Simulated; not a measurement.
# Ru2, r2SCAN with spin-orbit coupling: a self-consistent calculation at fixed positions

Program: an electronic-structure code (development build), plane waves with its own PAW datasets. The cell is a known structure type with other elements put in, at an estimated volume. It was generated, and needn't be a real material.

## Input

Lengths are in Å, energies in eV and positions fractional. Keys for the starting density, mixing and convergence are left out.

```yaml
crystal:
  lattice:
    - [2.691803, 0.0, 0.0]
    - [-1.345901, 2.331173, 0.0]
    - [0.0, 0.0, 4.305485]
  atoms:
    - { symbol: Ru, position: [0.3333, 0.6667, 0.25] }
    - { symbol: Ru, position: [0.6666, 0.3333, 0.75] }
kpoints:
  mp_grid: { grid: [8, 8, 4], shift: [0.0, 0.0, 0.0] }
magnetization:
  noncollinear: true
  spin_orbit: true
scf:
  occupations: { method: methfessel_paxton, width: 0.0193 }
hamiltonian:
  pseudopotentials: { kind: paw_fr }
  xc: r2scan
basis:
  ecutwfc: 500
```

## Result

- Free energy: -11768.4703 eV per cell, -5884.2352 eV per atom (its zero depends on the PAW datasets)
- Energy extrapolated to zero smearing: -11768.4703 eV per cell
- Valence electrons: 32
- k-points at the start of the run: 63
- Spin: spinor wavefunctions, with every site's spin moment under 0.01 μB

Electrons near each atom are the smooth valence density's integral over a sphere (radii in Å: Ru 1.40). The spheres may overlap, only waves up to 11 Å⁻¹ are summed, and the values aren't ionic charges.

| Atom | Electrons |
|---|---|
| Ru 1 | 15.45 |
| Ru 2 | 15.45 |

Long-wave Fourier components of the smooth valence density, as its integral over the cell times exp(-iG·r), in electrons:

| h k l | d, Å | Re | Im |
|---|---|---|---|
| 0 1 0 | 2.331 | -7.22 | 0.00 |
| 1 0 0 | 2.331 | -7.22 | 0.00 |
| 1 -1 0 | 2.331 | -7.22 | 0.00 |
| 0 0 2 | 2.153 | -12.9 | 0.00 |
| 0 1 1 | 2.050 | 10.3 | 0.00 |
| 0 1 -1 | 2.050 | -10.3 | 0.00 |
| 1 0 1 | 2.050 | -10.3 | 0.00 |
| 1 0 -1 | 2.050 | 10.3 | 0.00 |
| 1 -1 1 | 2.050 | 10.3 | 0.00 |
| 1 -1 -1 | 2.050 | -10.3 | 0.00 |
| 0 1 2 | 1.581 | 3.55 | 0.00 |
| 0 1 -2 | 1.581 | 3.55 | 0.00 |
| 1 0 2 | 1.581 | 3.55 | 0.00 |
| 1 0 -2 | 1.581 | 3.55 | 0.00 |

This state isn't known to be the ground state.
